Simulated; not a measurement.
# Ba2O6MnW, a composed functional: a self-consistent calculation at fixed positions

Program: an electronic-structure code (development build), plane waves with its own PAW datasets. The cell is disordered. It was generated, and needn't be a real material.

## Input

Lengths are in Å, energies in eV and positions fractional. Keys for the starting density, mixing and convergence are left out.

```yaml
crystal:
  lattice:
    - [5.472754, 0.281928, 0.245716]
    - [-0.16942, 4.831515, 0.339959]
    - [-0.411943, 0.765896, 5.448183]
  atoms:
    - { symbol: Ba, position: [0.89334, 0.095219, 0.113535] }
    - { symbol: Ba, position: [0.388899, 0.739581, 0.601556] }
    - { symbol: O, position: [0.521433, 0.419028, 0.015453] }
    - { symbol: O, position: [0.436102, 0.125776, 0.215843] }
    - { symbol: O, position: [0.531105, 0.358102, 0.372596] }
    - { symbol: O, position: [0.691707, 0.639501, 0.286144] }
    - { symbol: O, position: [0.325416, 0.004757, 0.978685] }
    - { symbol: O, position: [0.554569, 0.77157, 0.023932] }
    - { symbol: Mn, position: [0.206711, 0.587027, 0.131416] }
    - { symbol: W, position: [0.935792, 0.376443, 0.564225] }
kpoints:
  mp_grid: { grid: [4, 4, 4], shift: [0.0, 0.5, 0.5] }
magnetization:
  spin_polarized: false
scf:
  occupations: { method: fermi_dirac, width: 0.0641 }
  lower_state_search: "off"
hamiltonian:
  pseudopotentials: { kind: paw }
  xc:
    exchange: { pbe: { weight: 1.0, kappa: 1.013, mu: 0.2163 } }
    correlation: lyp
basis:
  ecutwfc: 420
```

## Result

- Free energy: -29549.2554 eV per cell, -2954.9255 eV per atom (its zero depends on the PAW datasets)
- Energy extrapolated to zero smearing: -29549.1728 eV per cell
- Valence electrons: 85
- k-points at the start of the run: 32
- Spin: not polarised

Electrons near each atom are the smooth valence density's integral over a sphere (radii in Å: Ba 1.40, O 0.95, Mn 1.40, W 1.40). The spheres may overlap, only waves up to 11 Å⁻¹ are summed, and the values aren't ionic charges.

| Atom | Electrons |
|---|---|
| Ba 1 | 7.61 |
| Ba 2 | 7.58 |
| O 3 | 5.61 |
| O 4 | 5.63 |
| O 5 | 5.62 |
| O 6 | 5.68 |
| O 7 | 5.60 |
| O 8 | 5.64 |
| Mn 9 | 14.51 |
| W 10 | 12.22 |

Long-wave Fourier components of the smooth valence density, as the integral over the cell of the density times exp(-iG·r), in electrons:

| h k l | d, Å | Re | Im |
|---|---|---|---|
| 1 0 0 | 5.482 | -11.1 | -6.75 |
| 0 0 1 | 5.392 | 10.5 | -20.7 |
| 0 1 0 | 4.737 | -15.3 | 0.67 |
| 0 1 1 | 4.001 | 7.87 | 11.9 |
| 1 0 -1 | 3.899 | -6.87 | -16.6 |
| 1 0 1 | 3.792 | -10.1 | -3.73 |
| 1 1 0 | 3.629 | 4.39 | -6.02 |
| 1 -1 0 | 3.541 | -10.0 | 6.21 |
| 0 1 -1 | 3.236 | 5.33 | 2.16 |
| 1 1 1 | 3.233 | 15.1 | 8.43 |
| 1 -1 -1 | 3.231 | 6.33 | 6.34 |
| 1 1 -1 | 2.829 | -8.68 | 8.39 |
| 1 -1 1 | 2.747 | 0.55 | -0.60 |
| 2 0 0 | 2.741 | 5.56 | 3.49 |

This state isn't known to be the ground state. Spin polarisation was switched off, and a magnetic state may lie much lower.
